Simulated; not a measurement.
# Ga4Co2S8, PBE +U: a self-consistent calculation at fixed positions

Program: an electronic-structure code (development build), plane waves with its own PAW datasets. The cell is a known structure type with other elements put in, at an estimated volume. It was generated, and needn't be a real material.

## Input

Lengths are in Å, energies in eV and positions fractional. Keys for the starting density, mixing and convergence are left out.

```yaml
crystal:
  lattice:
    - [2.68208582, 8.04625745, -4.84564755]
    - [5.36417163, 0.0, 0.0]
    - [-2.68208582, 2.68208582, 4.84564755]
  symmetry: { detect: false, time_reversal: true }
  atoms:
    - { symbol: Ga, position: [0.25, 0.5, 0.25] }
    - { symbol: Ga, position: [0.75, 0.5, 0.75] }
    - { symbol: Ga, position: [0.125, 0.25, 0.625] }
    - { symbol: Ga, position: [0.625, 0.25, 0.125] }
    - { symbol: Co, position: [0.0, 0.0, 0.0], spin: 3.0 }
    - { symbol: Co, position: [0.5, 0.0, 0.5], spin: 3.0 }
    - { symbol: S, position: [0.06, 0.41, 0.34] }
    - { symbol: S, position: [0.56, 0.41, 0.84] }
    - { symbol: S, position: [0.435, 0.12, 0.155] }
    - { symbol: S, position: [0.935, 0.12, 0.655] }
    - { symbol: S, position: [0.3, 0.87, 0.58] }
    - { symbol: S, position: [0.8, 0.87, 0.08] }
    - { symbol: S, position: [0.205, 0.6, 0.925] }
    - { symbol: S, position: [0.705, 0.6, 0.425] }
kpoints:
  mp_grid: { grid: [2, 4, 3], shift: [0.0, 0.5, 0.0] }
magnetization:
  spin_polarized: true
scf:
  occupations: { method: fermi_dirac }
  lower_state_search: standard
hamiltonian:
  pseudopotentials: { kind: paw }
  xc: pbe
  hubbard:
    projectors: all-electron-ortho-atomic
    sites:
      - { species: Co, l: d, u_eff: 5.12 }
      - { species: S, l: p, u_eff: 0.0 }
    v: [{ species: [Co, S], l: [d, p], v: 0.73, r_cut: 2.911 }]
basis:
  ecutwfc: 420
```

## Result

- Free energy: -32605.0250 eV per cell, -2328.9304 eV per atom (its zero depends on the PAW datasets)
- Energy extrapolated to zero smearing: -32605.0250 eV per cell
- Valence electrons: 134
- k-points at the start of the run: 12
- Spin: collinear
- Total spin moment of the cell: about 0.0 μB

Electrons near each atom are the smooth valence density's integral over a sphere (radii in Å: Ga 1.40, Co 1.39, S 1.32). The spheres may overlap, only waves up to 11 Å⁻¹ are summed, and the values aren't ionic charges. The spin moments are the program's own, from other spheres that don't overlap.

| Atom | Electrons | Spin moment, μB |
|---|---|---|
| Ga 1 | 12.54 | 0.00 |
| Ga 2 | 12.54 | 0.00 |
| Ga 3 | 12.67 | 0.00 |
| Ga 4 | 12.67 | 0.00 |
| Co 5 | 16.14 | 2.55 |
| Co 6 | 16.14 | -2.55 |
| S 7 | 5.47 | 0.03 |
| S 8 | 5.47 | -0.03 |
| S 9 | 5.47 | -0.03 |
| S 10 | 5.47 | 0.03 |
| S 11 | 5.47 | -0.03 |
| S 12 | 5.47 | 0.03 |
| S 13 | 5.47 | 0.03 |
| S 14 | 5.47 | -0.03 |

Long-wave Fourier components of the smooth valence density, as its integral over the cell times exp(-iG·r), in electrons:

| h k l | d, Å | Re | Im |
|---|---|---|---|
| 1 0 -1 | 4.846 | 22.9 | 0.00 |
| 1 0 1 | 4.693 | 5.53 | 20.8 |
| 2 0 0 | 4.693 | 5.53 | -20.8 |
| 1 1 -1 | 4.693 | 5.53 | 20.8 |
| 0 1 0 | 4.693 | 5.53 | -20.8 |
| 1 -1 1 | 3.793 | 27.5 | 0.00 |
| 2 1 0 | 3.793 | 27.5 | 0.00 |
| 0 1 -2 | 2.987 | 60.9 | 20.7 |
| 3 1 -1 | 2.987 | 60.9 | -20.7 |
| 1 1 1 | 2.987 | 60.9 | 20.7 |
| 2 -1 0 | 2.987 | 60.9 | 20.6 |
| 0 0 2 | 2.767 | 8.14 | -17.3 |
| 2 1 -2 | 2.767 | 8.14 | -17.3 |
| 3 0 -1 | 2.767 | 8.14 | 17.3 |

This state isn't known to be the ground state.
